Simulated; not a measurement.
# IrMn3N, a composed functional: a self-consistent calculation at fixed positions

Program: an electronic-structure code (development build), plane waves with its own PAW datasets. The cell matches entry 1009040 of the Crystallography Open Database, at 1.048 times its volume per atom.

## Input

Lengths are in Å, energies in eV and positions fractional. Keys for the starting density, mixing and convergence are left out.

```yaml
crystal:
  lattice:
    - [3.97447952, 0.0, 0.0]
    - [0.0, 3.97447952, 0.0]
    - [0.0, 0.0, 3.97447952]
  atoms:
    - { symbol: Ir, position: [0.0, 0.0, 0.0], spin: 1.0 }
    - { symbol: Mn, position: [0.0, 0.5, 0.5], spin: 4.5 }
    - { symbol: Mn, position: [0.5, 0.0, 0.5], spin: 4.5 }
    - { symbol: Mn, position: [0.5, 0.5, 0.0], spin: 4.5 }
    - { symbol: "N", position: [0.5, 0.5, 0.5], spin: 0.0 }
kpoints:
  mp_grid: { grid: [3, 3, 3], shift: [0, 0, 0] }
magnetization:
  spin_polarized: true
scf:
  occupations: { method: fermi_dirac }
hamiltonian:
  pseudopotentials: { kind: paw }
  xc: { exchange: pbe, correlation: pbe, exx: { coeff: 0.174 } }
basis:
  ecutwfc: 420
```

## Result

The hybrid ran on the mesh above. Its free energy and density were then corrected to a 5×5×5 mesh, by adding the change that a PBE run showed between the two meshes.

- Free energy: -24014.7520 eV per cell, -4802.9504 eV per atom (its zero depends on the PAW datasets)
- Valence electrons: 67
- Spin: collinear
- Total spin moment of the cell: about 4.0 μB

Electrons near each atom are the smooth valence density's integral over a sphere (radii in Å: Ir 1.40, Mn 1.40, N 1.02). The spheres may overlap, only waves up to 11 Å⁻¹ are summed, and the values aren't ionic charges. The spin moments are the program's own, from other spheres that don't overlap.

| Atom | Electrons | Spin moment, μB |
|---|---|---|
| Ir 1 | 15.94 | 0.41 |
| Mn 2 | 14.72 | -3.23 |
| Mn 3 | 14.72 | 3.35 |
| Mn 4 | 14.72 | 3.35 |
| N 5 | 5.16 | -0.03 |

Long-wave Fourier components of the smooth valence density, as its integral over the cell times exp(-iG·r), in electrons:

| h k l | d, Å | Re | Im |
|---|---|---|---|
| 0 0 1 | 3.974 | -3.43 | 0.00 |
| 0 1 0 | 3.974 | -3.43 | 0.00 |
| 1 0 0 | 3.974 | -3.43 | 0.00 |
| 0 1 1 | 2.810 | 2.55 | 0.00 |
| 0 1 -1 | 2.810 | 2.55 | 0.00 |
| 1 0 1 | 2.810 | 2.57 | 0.00 |
| 1 0 -1 | 2.810 | 2.57 | 0.00 |
| 1 1 0 | 2.810 | 2.57 | 0.00 |
| 1 -1 0 | 2.810 | 2.57 | 0.00 |
| 1 1 1 | 2.295 | 30.0 | 0.00 |
| 1 1 -1 | 2.295 | 30.0 | 0.00 |
| 1 -1 1 | 2.295 | 30.0 | 0.00 |
| 1 -1 -1 | 2.295 | 30.0 | 0.00 |
| 0 0 2 | 1.987 | 30.0 | 0.00 |

This state isn't known to be the ground state.
